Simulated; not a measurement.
# Al2V4O8, PBE: a self-consistent calculation at fixed positions

Program: an electronic-structure code (development build), plane waves with its own PAW datasets. The cell is strained, with displaced atoms. It was generated, and needn't be a real material.

## Input

Lengths are in Å, energies in eV and positions fractional. Keys for the starting density, mixing and convergence are left out.

```yaml
crystal:
  lattice:
    - [0.001103, 4.165094, 4.2099]
    - [4.335161, 0.006157, 4.204846]
    - [4.261366, 4.086246, 0.079951]
  atoms:
    - { symbol: Al, position: [0.996093, 0.000685, 0.022127] }
    - { symbol: Al, position: [0.235636, 0.269781, 0.23966] }
    - { symbol: V, position: [0.629055, 0.629404, 0.61497] }
    - { symbol: V, position: [0.131584, 0.620446, 0.624009] }
    - { symbol: V, position: [0.608594, 0.628508, 0.126519] }
    - { symbol: V, position: [0.629358, 0.135242, 0.616736] }
    - { symbol: O, position: [0.376444, 0.375642, 0.374402] }
    - { symbol: O, position: [0.380648, 0.869593, 0.875603] }
    - { symbol: O, position: [0.384551, 0.361816, 0.884989] }
    - { symbol: O, position: [0.888718, 0.35862, 0.878906] }
    - { symbol: O, position: [0.859242, 0.371452, 0.388231] }
    - { symbol: O, position: [0.87407, 0.891358, 0.855857] }
    - { symbol: O, position: [0.369008, 0.879211, 0.364814] }
    - { symbol: O, position: [0.867329, 0.890528, 0.380502] }
kpoints:
  mp_grid: { grid: [4, 4, 4], shift: [0.5, 0.0, 0.0] }
magnetization:
  spin_polarized: false
scf:
  occupations: { method: fermi_dirac }
  lower_state_search: "off"
hamiltonian:
  pseudopotentials: { kind: paw }
  xc: pbe
basis:
  ecutwfc: 420
```

## Result

- Free energy: -17275.5224 eV per cell, -1233.9659 eV per atom (its zero depends on the PAW datasets)
- Energy extrapolated to zero smearing: -17275.3508 eV per cell
- Valence electrons: 106
- k-points at the start of the run: 32
- Spin: not polarised

Electrons near each atom are the smooth valence density's integral over a sphere (radii in Å: Al 1.40, V 1.40, O 0.95). The spheres may overlap, only waves up to 11 Å⁻¹ are summed, and the values aren't ionic charges.

| Atom | Electrons |
|---|---|
| Al 1 | 3.90 |
| Al 2 | 3.75 |
| V 3 | 12.40 |
| V 4 | 12.45 |
| V 5 | 12.57 |
| V 6 | 12.75 |
| O 7 | 5.77 |
| O 8 | 5.76 |
| O 9 | 5.80 |
| O 10 | 5.77 |
| O 11 | 5.80 |
| O 12 | 5.72 |
| O 13 | 5.74 |
| O 14 | 5.83 |

Long-wave Fourier components of the smooth valence density, as the integral over the cell of the density times exp(-iG·r), in electrons:

| h k l | d, Å | Re | Im |
|---|---|---|---|
| 1 1 1 | 4.877 | -14.3 | -14.6 |
| 1 0 0 | 4.876 | -14.7 | 13.4 |
| 0 1 0 | 4.864 | -12.6 | 11.7 |
| 0 0 1 | 4.753 | -14.6 | 12.6 |
| 0 1 1 | 4.297 | 1.27 | -0.11 |
| 1 1 0 | 4.166 | 2.84 | 0.03 |
| 1 0 1 | 4.122 | -1.20 | -0.30 |
| 1 2 1 | 3.018 | 0.87 | 1.06 |
| 1 -1 0 | 3.001 | 0.82 | 2.47 |
| 1 0 -1 | 2.965 | 0.77 | -3.89 |
| 2 1 1 | 2.961 | 0.66 | 0.41 |
| 1 1 2 | 2.949 | 0.80 | -0.44 |
| 0 1 -1 | 2.900 | 0.71 | -0.47 |
| 0 2 1 | 2.594 | 9.00 | 9.45 |

This state isn't known to be the ground state.
